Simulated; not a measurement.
# Ag2Si2Eu, r2SCAN with spin-orbit coupling: a self-consistent calculation at fixed positions

Program: an electronic-structure code (development build), plane waves with its own PAW datasets. The cell is a crystal's, with a point defect. It was generated, and needn't be a real material.

## Input

Lengths are in Å, energies in eV and positions fractional. Keys for the starting density, mixing and convergence are left out.

```yaml
crystal:
  lattice:
    - [-0.046051, 4.195358, 0.040675]
    - [4.050952, -0.046051, 0.007793]
    - [1.992042, 2.020322, -5.517324]
  atoms:
    - { symbol: Ag, position: [0.722247, 0.275719, 0.442948] }
    - { symbol: Si, position: [0.269135, 0.73397, 0.530466] }
    - { symbol: Eu, position: [0.045102, 0.00142, 0.962967], spin: 7, spin_axis: [0.32109, 0.32564, -0.8893] }
    - { symbol: Si, position: [0.257936, 0.318786, 0.267481] }
    - { symbol: Ag, position: [0.662761, 0.60751, 0.711675] }
kpoints:
  mp_grid: { grid: [5, 5, 3], shift: [0.0, 0.0, 0.0] }
magnetization:
  noncollinear: true
  spin_orbit: true
scf:
  occupations: { method: fermi_dirac }
hamiltonian:
  pseudopotentials: { kind: paw_fr }
  xc: r2scan
basis:
  ecutwfc: 500
```

## Result

- Free energy: -25231.5380 eV per cell, -5046.3076 eV per atom (its zero depends on the PAW datasets)
- Energy extrapolated to zero smearing: -25231.4909 eV per cell
- Valence electrons: 63
- k-points at the start of the run: 75
- Spin: spinor wavefunctions
- Total spin moment of the cell: about (2.2, 2.3, -6.2) μB

Electrons near each atom are the smooth valence density's integral over a sphere (radii in Å: Ag 1.40, Si 1.40, Eu 1.40). The spheres may overlap, only waves up to 11 Å⁻¹ are summed, and the values aren't ionic charges. The spin moments are the program's own, under a smooth weight round each atom that overlaps its neighbours', so an atom can show some of a neighbour's spin and they needn't add up to the total.

| Atom | Electrons | Spin moment (x, y, z), μB |
|---|---|---|
| Ag 1 | 18.65 | 0.00, 0.00, 0.00 |
| Si 2 | 3.69 | 0.00, 0.00, 0.01 |
| Eu 3 | 14.83 | 2.05, 2.08, -5.68 |
| Si 4 | 3.74 | 0.00, 0.00, 0.01 |
| Ag 5 | 18.57 | 0.00, 0.00, -0.01 |

Long-wave Fourier components of the smooth valence density, as the integral over the cell of the density times exp(-iG·r), in electrons:

| h k l | d, Å | Re | Im |
|---|---|---|---|
| 0 0 1 | 5.541 | -9.00 | 11.3 |
| 1 0 0 | 3.948 | 0.82 | 20.1 |
| 1 0 1 | 3.897 | 7.55 | -21.7 |
| 0 1 0 | 3.809 | -3.12 | -5.26 |
| 0 1 1 | 3.799 | 0.51 | 2.74 |
| 1 -1 0 | 2.947 | 9.05 | -10.3 |
| 1 1 1 | 2.881 | 9.60 | -2.58 |
| 1 0 -1 | 2.799 | 17.9 | -11.7 |
| 0 0 2 | 2.770 | 6.34 | 6.16 |
| 1 0 2 | 2.745 | 9.53 | 3.05 |
| 0 1 -1 | 2.735 | 24.8 | 14.1 |
| 0 1 2 | 2.724 | 26.3 | -6.86 |
| 1 -1 -1 | 2.613 | 12.8 | -13.2 |
| 1 -1 1 | 2.590 | 18.9 | 17.0 |

This state isn't known to be the ground state.
